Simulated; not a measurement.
# N3Ca2B, r2SCAN: a self-consistent calculation at fixed positions

Program: an electronic-structure code (development build), plane waves with its own PAW datasets. The cell is a crystal's, with a point defect. It was generated, and needn't be a real material.

## Input

Lengths are in Å, energies in eV and positions fractional. Keys for the starting density, mixing and convergence are left out.

```yaml
crystal:
  lattice:
    - [3.682322, -0.068863, -0.092177]
    - [-0.068863, 3.471673, 0.06461]
    - [-0.213305, 0.149512, 7.964191]
  atoms:
    - { symbol: "N", position: [0.984689, 0.965425, 0.342701] }
    - { symbol: "N", position: [0.984289, 0.002128, 0.661181] }
    - { symbol: Ca, position: [0.492136, 0.509279, 0.277242] }
    - { symbol: "N", position: [0.494013, 0.472151, 0.000238] }
    - { symbol: Ca, position: [0.992018, 0.985459, 0.008492] }
    - { symbol: B, position: [0.995992, 0.020098, 0.491802] }
kpoints:
  mp_grid: { grid: [5, 5, 3], shift: [0.5, 0.5, 0.0] }
magnetization:
  spin_polarized: false
scf:
  occupations: { method: fermi_dirac, width: 0.1053 }
  lower_state_search: "off"
hamiltonian:
  pseudopotentials: { kind: paw }
  xc: r2scan
basis:
  ecutwfc: 500
```

## Result

- Free energy: -4954.9755 eV per cell, -825.8292 eV per atom (its zero depends on the PAW datasets)
- Energy extrapolated to zero smearing: -4954.8461 eV per cell
- Valence electrons: 38
- k-points at the start of the run: 38
- Spin: not polarised

Electrons near each atom are the smooth valence density's integral over a sphere (radii in Å: N 1.02, Ca 1.40, B 1.15). The spheres may overlap, only waves up to 11 Å⁻¹ are summed, and the values aren't ionic charges.

| Atom | Electrons |
|---|---|
| N 1 | 5.29 |
| N 2 | 4.76 |
| Ca 3 | 8.63 |
| N 4 | 4.61 |
| Ca 5 | 8.49 |
| B 6 | 4.86 |

Long-wave Fourier components of the smooth valence density, as its integral over the cell times exp(-iG·r), in electrons:

| h k l | d, Å | Re | Im |
|---|---|---|---|
| 0 0 1 | 7.952 | 4.48 | -9.21 |
| 0 0 2 | 3.976 | 2.74 | 1.81 |
| 1 0 0 | 3.677 | 5.52 | 0.69 |
| 0 1 0 | 3.468 | 5.29 | 0.87 |
| 1 0 -1 | 3.404 | -1.96 | -5.79 |
| 1 0 1 | 3.275 | -2.40 | 5.19 |
| 0 1 1 | 3.222 | -0.97 | 5.03 |
| 0 1 -1 | 3.138 | -3.04 | -5.77 |
| 1 0 -2 | 2.770 | 5.35 | 2.03 |
| 0 1 2 | 2.661 | 4.54 | -2.62 |
| 0 0 3 | 2.651 | 15.8 | 2.93 |
| 1 0 2 | 2.634 | 5.30 | -1.63 |
| 1 -1 0 | 2.571 | 19.6 | 0.02 |
| 0 1 -2 | 2.568 | 5.79 | 1.15 |

This state isn't known to be the ground state.
